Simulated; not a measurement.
# GdPd2Al3, PBE: a self-consistent calculation at fixed positions

Program: an electronic-structure code (development build), plane waves with its own PAW datasets. The cell is strained, with displaced atoms. It was generated, and needn't be a real material.

## Input

Lengths are in Å, energies in eV and positions fractional. Keys for the starting density, mixing and convergence are left out.

```yaml
crystal:
  lattice:
    - [5.353227, 0.12617, -0.126158]
    - [-2.567347, 4.664532, 0.06902]
    - [-0.098123, 0.005335, 4.35476]
  atoms:
    - { symbol: Gd, position: [0.021101, 0.973002, 0.011276] }
    - { symbol: Pd, position: [0.281159, 0.673292, 0.009647] }
    - { symbol: Pd, position: [0.62529, 0.330917, 0.025708] }
    - { symbol: Al, position: [0.512751, 0.051855, 0.489501] }
    - { symbol: Al, position: [0.543027, 0.509071, 0.501066] }
    - { symbol: Al, position: [0.002101, 0.47656, 0.503091] }
kpoints:
  mp_grid: { grid: [4, 4, 4], shift: [0.0, 0.5, 0.5] }
magnetization:
  spin_polarized: false
scf:
  occupations: { method: fermi_dirac }
  lower_state_search: "off"
hamiltonian:
  pseudopotentials: { kind: paw }
  xc: pbe
basis:
  ecutwfc: 420
```

## Result

- Free energy: -24886.8445 eV per cell, -4147.8074 eV per atom (its zero depends on the PAW datasets)
- Energy extrapolated to zero smearing: -24886.3984 eV per cell
- Valence electrons: 63
- k-points at the start of the run: 32
- Spin: not polarised

Electrons near each atom are the smooth valence density's integral over a sphere (radii in Å: Gd 1.40, Pd 1.40, Al 1.40). The spheres may overlap, only waves up to 11 Å⁻¹ are summed, and the values aren't ionic charges.

| Atom | Electrons |
|---|---|
| Gd 1 | 15.91 |
| Pd 2 | 17.41 |
| Pd 3 | 17.53 |
| Al 4 | 2.36 |
| Al 5 | 2.37 |
| Al 6 | 2.26 |

Long-wave Fourier components of the smooth valence density, as its integral over the cell times exp(-iG·r), in electrons:

| h k l | d, Å | Re | Im |
|---|---|---|---|
| 1 0 0 | 4.748 | -1.08 | -5.40 |
| 0 1 0 | 4.724 | -2.03 | 1.87 |
| 1 -1 0 | 4.561 | -3.87 | -9.57 |
| 0 0 1 | 4.351 | 38.1 | -4.25 |
| 1 0 -1 | 3.272 | 0.19 | -6.13 |
| 1 -1 -1 | 3.216 | 0.05 | -7.46 |
| 0 1 1 | 3.207 | -0.90 | 2.95 |
| 0 1 -1 | 3.194 | 1.01 | 1.99 |
| 1 0 1 | 3.147 | 1.22 | -4.29 |
| 1 -1 1 | 3.085 | -3.36 | -6.43 |
| 1 1 0 | 2.770 | 30.4 | 6.45 |
| 2 -1 0 | 2.672 | 25.5 | 8.14 |
| 1 -2 0 | 2.659 | 27.9 | 2.17 |
| 2 0 0 | 2.374 | -0.47 | -7.97 |

This state isn't known to be the ground state.
